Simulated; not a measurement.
# Cl2Lu2O2, PBE with spin-orbit coupling: a self-consistent calculation at fixed positions

Program: an electronic-structure code (development build), plane waves with its own PAW datasets. The cell is a known structure type with other elements put in, at an estimated volume. It was generated, and needn't be a real material.

## Input

Lengths are in Å, energies in eV and positions fractional. Keys for the starting density, mixing and convergence are left out.

```yaml
crystal:
  lattice:
    - [3.57944, 0.0, 0.0]
    - [0.0, 3.57944, 0.0]
    - [0.0, 0.0, 8.440737]
  atoms:
    - { symbol: Cl, position: [0.0, 0.5, 0.68] }
    - { symbol: Cl, position: [0.5, 0.0, 0.32] }
    - { symbol: Lu, position: [0.0, 0.5, 0.125] }
    - { symbol: Lu, position: [0.5, 0.0, 0.875] }
    - { symbol: O, position: [0.0, 0.0, 0.0] }
    - { symbol: O, position: [0.5, 0.5, 0.0] }
kpoints:
  mp_grid: { grid: [5, 5, 2], shift: [0.0, 0.0, 0.0] }
magnetization:
  noncollinear: true
  spin_orbit: true
scf:
  occupations: { method: fermi_dirac }
hamiltonian:
  pseudopotentials: { kind: paw_fr }
  xc: pbe
basis:
  ecutwfc: 420
```

## Result

- Free energy: -32805.0593 eV per cell, -5467.5099 eV per atom (its zero depends on the PAW datasets)
- Energy extrapolated to zero smearing: -32805.0593 eV per cell
- Valence electrons: 76
- k-points at the start of the run: 12
- Spin: spinor wavefunctions, with every site's spin moment under 0.01 μB

Electrons near each atom are the smooth valence density's integral over a sphere (radii in Å: Cl 1.28, Lu 1.40, O 0.95). The spheres may overlap, only waves up to 11 Å⁻¹ are summed, and the values aren't ionic charges.

| Atom | Electrons |
|---|---|
| Cl 1 | 6.22 |
| Cl 2 | 6.22 |
| Lu 3 | 23.39 |
| Lu 4 | 23.39 |
| O 5 | 5.93 |
| O 6 | 5.93 |

Long-wave Fourier components of the smooth valence density, as the integral over the cell of the density times exp(-iG·r), in electrons:

| h k l | d, Å | Re | Im |
|---|---|---|---|
| 0 0 1 | 8.441 | 39.3 | 0.00 |
| 0 0 2 | 4.220 | 4.38 | 0.00 |
| 0 1 1 | 3.295 | 0.00 | 18.3 |
| 0 1 -1 | 3.295 | 0.00 | -18.3 |
| 1 0 1 | 3.295 | 0.00 | -18.3 |
| 1 0 -1 | 3.295 | 0.00 | 18.3 |
| 0 0 3 | 2.814 | -8.66 | 0.00 |
| 0 1 2 | 2.730 | 0.00 | 37.2 |
| 0 1 -2 | 2.730 | 0.00 | -37.2 |
| 1 0 2 | 2.730 | 0.00 | -37.2 |
| 1 0 -2 | 2.730 | 0.00 | 37.2 |
| 1 1 0 | 2.531 | -28.0 | 0.00 |
| 1 -1 0 | 2.531 | -28.0 | 0.00 |
| 1 1 1 | 2.424 | -11.4 | 0.00 |

This state isn't known to be the ground state.
